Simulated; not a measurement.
# Ge2Mn2Ca2, HSE06: a self-consistent calculation at fixed positions

Program: an electronic-structure code (development build), plane waves with its own PAW datasets. The cell is a known structure type with other elements put in, then strained and with its atoms displaced. It was generated, and needn't be a real material.

## Input

Lengths are in Å, energies in eV and positions fractional. Keys for the starting density, mixing and convergence are left out.

```yaml
crystal:
  lattice:
    - [4.303224, -0.008267, -0.044791]
    - [-0.008267, 4.133555, 0.048571]
    - [-0.074907, 0.081229, 7.035642]
  atoms:
    - { symbol: Ge, position: [0.260995, 0.255059, 0.729436], spin: 0.0 }
    - { symbol: Ge, position: [0.766294, 0.756783, 0.273386], spin: 0.0 }
    - { symbol: Mn, position: [0.732097, 0.252155, 0.507303], spin: 4.5 }
    - { symbol: Mn, position: [0.252984, 0.741241, 0.489655], spin: 4.5 }
    - { symbol: Ca, position: [0.257817, 0.252197, 0.159511], spin: 0.0 }
    - { symbol: Ca, position: [0.738467, 0.744172, 0.824402], spin: 0.0 }
kpoints:
  mp_grid: { grid: [3, 3, 2], shift: [0, 0, 0] }
magnetization:
  spin_polarized: true
scf:
  occupations: { method: fermi_dirac }
hamiltonian:
  pseudopotentials: { kind: paw }
  xc: hse06
basis:
  ecutwfc: 420
```

## Result

The hybrid ran on the mesh above. Its free energy and density were then corrected to a 4×4×3 mesh, by adding the change that a PBE run showed between the two meshes.

- Free energy: -20026.1583 eV per cell, -3337.6931 eV per atom (its zero depends on the PAW datasets)
- Valence electrons: 78
- k-points at the start of the run: 10
- Spin: collinear
- Total spin moment of the cell: about 0.0 μB

Electrons near each atom are the smooth valence density's integral over a sphere (radii in Å: Ge 1.40, Mn 1.40, Ca 1.40). The spheres may overlap, only waves up to 11 Å⁻¹ are summed, and the values aren't ionic charges. The spin moments are the program's own, from other spheres that don't overlap.

| Atom | Electrons | Spin moment, μB |
|---|---|---|
| Ge 1 | 13.20 | 0.00 |
| Ge 2 | 13.18 | 0.00 |
| Mn 3 | 14.21 | -4.12 |
| Mn 4 | 14.20 | 4.10 |
| Ca 5 | 8.47 | 0.00 |
| Ca 6 | 8.50 | 0.00 |

Long-wave Fourier components of the smooth valence density, as the integral over the cell of the density times exp(-iG·r), in electrons:

| h k l | d, Å | Re | Im |
|---|---|---|---|
| 0 0 1 | 7.033 | -22.6 | 0.21 |
| 1 0 0 | 4.303 | -2.12 | -0.12 |
| 0 1 0 | 4.133 | -1.05 | -0.02 |
| 1 0 -1 | 3.705 | -7.88 | 1.36 |
| 1 0 1 | 3.636 | 9.94 | -2.74 |
| 0 1 1 | 3.600 | 12.1 | -1.63 |
| 0 1 -1 | 3.527 | -10.7 | 0.17 |
| 0 0 2 | 3.517 | -4.66 | 0.14 |
| 1 -1 0 | 2.986 | 10.0 | -1.48 |
| 1 1 0 | 2.975 | -9.80 | 3.53 |
| 1 -1 -1 | 2.780 | 22.7 | 0.13 |
| 1 0 -2 | 2.751 | 10.4 | -1.26 |
| 1 1 1 | 2.742 | -20.9 | -2.21 |
| 1 1 -1 | 2.738 | -23.2 | -1.20 |

This state isn't known to be the ground state. The atoms' spin moments are those before the correction to the finer mesh.
